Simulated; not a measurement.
# Pb6, a composed functional: a self-consistent calculation at fixed positions

Program: an electronic-structure code (development build), plane waves with its own PAW datasets. The cell is a known structure type with other elements put in, at an estimated volume. It was generated, and needn't be a real material.

## Input

Lengths are in Å, energies in eV and positions fractional. Keys for the starting density, mixing and convergence are left out.

```yaml
crystal:
  lattice:
    - [4.772907, 0.0, 0.0]
    - [-2.386454, 4.133464, 0.0]
    - [0.0, 0.0, 8.137071]
  atoms:
    - { symbol: Pb, position: [0.0, 0.0, 0.25] }
    - { symbol: Pb, position: [0.0, 0.0, 0.75] }
    - { symbol: Pb, position: [0.6667, 0.3333, 0.0] }
    - { symbol: Pb, position: [0.3333, 0.6667, 0.25] }
    - { symbol: Pb, position: [0.3334, 0.6667, 0.75] }
    - { symbol: Pb, position: [0.6667, 0.3333, 0.5] }
kpoints:
  mp_grid: { grid: [4, 4, 3], shift: [0.0, 0.0, 0.0] }
magnetization:
  spin_polarized: false
scf:
  occupations: { method: fermi_dirac }
  lower_state_search: "off"
hamiltonian:
  pseudopotentials: { kind: paw }
  xc: { exchange: r2scan, correlation: pbesol }
basis:
  ecutwfc: 500
```

## Result

- Free energy: -71609.5024 eV per cell, -11934.9171 eV per atom (its zero depends on the PAW datasets)
- Energy extrapolated to zero smearing: -71609.4559 eV per cell
- Valence electrons: 84
- k-points at the start of the run: 20
- Spin: not polarised

Electrons near each atom are the smooth valence density's integral over a sphere (radii in Å: Pb 1.40). The spheres may overlap, only waves up to 11 Å⁻¹ are summed, and the values aren't ionic charges.

| Atom | Electrons |
|---|---|
| Pb 1 | 12.24 |
| Pb 2 | 12.24 |
| Pb 3 | 12.02 |
| Pb 4 | 12.24 |
| Pb 5 | 12.24 |
| Pb 6 | 12.02 |

Long-wave Fourier components of the smooth valence density, as its integral over the cell times exp(-iG·r), in electrons:

| h k l | d, Å | Re | Im |
|---|---|---|---|
| 0 1 0 | 4.133 | 0.03 | 0.04 |
| 1 -1 0 | 4.133 | 0.01 | 0.04 |
| 1 0 0 | 4.133 | 0.02 | -0.04 |
| 0 0 2 | 4.069 | -19.4 | 0.00 |
| 0 1 2 | 2.900 | -14.4 | -25.0 |
| 0 1 -2 | 2.900 | -14.4 | -25.0 |
| 1 -1 2 | 2.900 | -14.4 | -25.0 |
| 1 -1 -2 | 2.900 | -14.4 | -25.0 |
| 1 0 2 | 2.900 | -14.4 | 25.0 |
| 1 0 -2 | 2.900 | -14.4 | 25.0 |
| 1 -2 0 | 2.386 | 33.8 | 0.00 |
| 1 1 0 | 2.386 | 33.8 | 0.00 |
| 2 -1 0 | 2.386 | 33.8 | -0.01 |
| 0 2 0 | 2.067 | -0.07 | 0.11 |

This state isn't known to be the ground state.
